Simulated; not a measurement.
# UNaO4, r2SCAN with spin-orbit coupling: a self-consistent calculation at fixed positions

Program: an electronic-structure code (development build), plane waves with its own PAW datasets. The cell matches entry 9001846 of the Crystallography Open Database, at 1.000 times its volume per atom.

## Input

Lengths are in Å, energies in eV and positions fractional. Keys for the starting density, mixing and convergence are left out.

```yaml
crystal:
  lattice:
    - [1.977, 1.14142, 5.88667]
    - [-1.977, 1.14142, 5.88667]
    - [0.0, -2.28284, 5.88667]
  atoms:
    - { symbol: U, position: [0.0, 0.0, 0.0], spin: 2, spin_axis: [0.0, -0.36156, 0.93235] }
    - { symbol: Na, position: [0.5, 0.5, 0.5] }
    - { symbol: O, position: [0.1069, 0.1069, 0.1069] }
    - { symbol: O, position: [0.8931, 0.8931, 0.8931] }
    - { symbol: O, position: [0.3488, 0.3488, 0.3488] }
    - { symbol: O, position: [0.6512, 0.6512, 0.6512] }
kpoints:
  mp_grid: { grid: [5, 5, 5], shift: [0.5, 0.5, 0.5] }
magnetization:
  noncollinear: true
  spin_orbit: true
scf:
  occupations: { method: fermi_dirac }
hamiltonian:
  pseudopotentials: { kind: paw_fr }
  xc: r2scan
basis:
  ecutwfc: 500
```

## Result

- Free energy: -17837.7821 eV per cell, -2972.9637 eV per atom (its zero depends on the PAW datasets)
- Energy extrapolated to zero smearing: -17837.7373 eV per cell
- Valence electrons: 47
- k-points at the start of the run: 39
- Spin: spinor wavefunctions, with every site's spin moment under 0.01 μB

Electrons near each atom are the smooth valence density's integral over a sphere (radii in Å: U 1.40, Na 1.40, O 0.95). The spheres may overlap, only waves up to 11 Å⁻¹ are summed, and the values aren't ionic charges.

| Atom | Electrons |
|---|---|
| U 1 | 11.59 |
| Na 2 | 8.27 |
| O 3 | 5.76 |
| O 4 | 5.76 |
| O 5 | 5.67 |
| O 6 | 5.67 |

Long-wave Fourier components of the smooth valence density, as the integral over the cell of the density times exp(-iG·r), in electrons:

| h k l | d, Å | Re | Im |
|---|---|---|---|
| 1 1 1 | 5.887 | 8.30 | 0.00 |
| 0 1 0 | 3.362 | 1.34 | 0.00 |
| 1 0 0 | 3.362 | 1.34 | 0.00 |
| 0 0 1 | 3.362 | 1.34 | 0.00 |
| 0 1 1 | 3.193 | 11.8 | 0.00 |
| 1 0 1 | 3.193 | 11.8 | 0.00 |
| 1 1 0 | 3.193 | 11.8 | 0.00 |
| 2 2 2 | 2.943 | 13.4 | 0.00 |
| 1 2 1 | 2.706 | -3.28 | 0.00 |
| 2 1 1 | 2.706 | -3.28 | 0.00 |
| 1 1 2 | 2.706 | -3.28 | 0.00 |
| 1 2 2 | 2.458 | -10.3 | 0.00 |
| 2 1 2 | 2.458 | -10.3 | 0.00 |
| 2 2 1 | 2.458 | -10.3 | 0.00 |

This state isn't known to be the ground state. An open f shell has many self-consistent states, and a run often ends in a higher one.
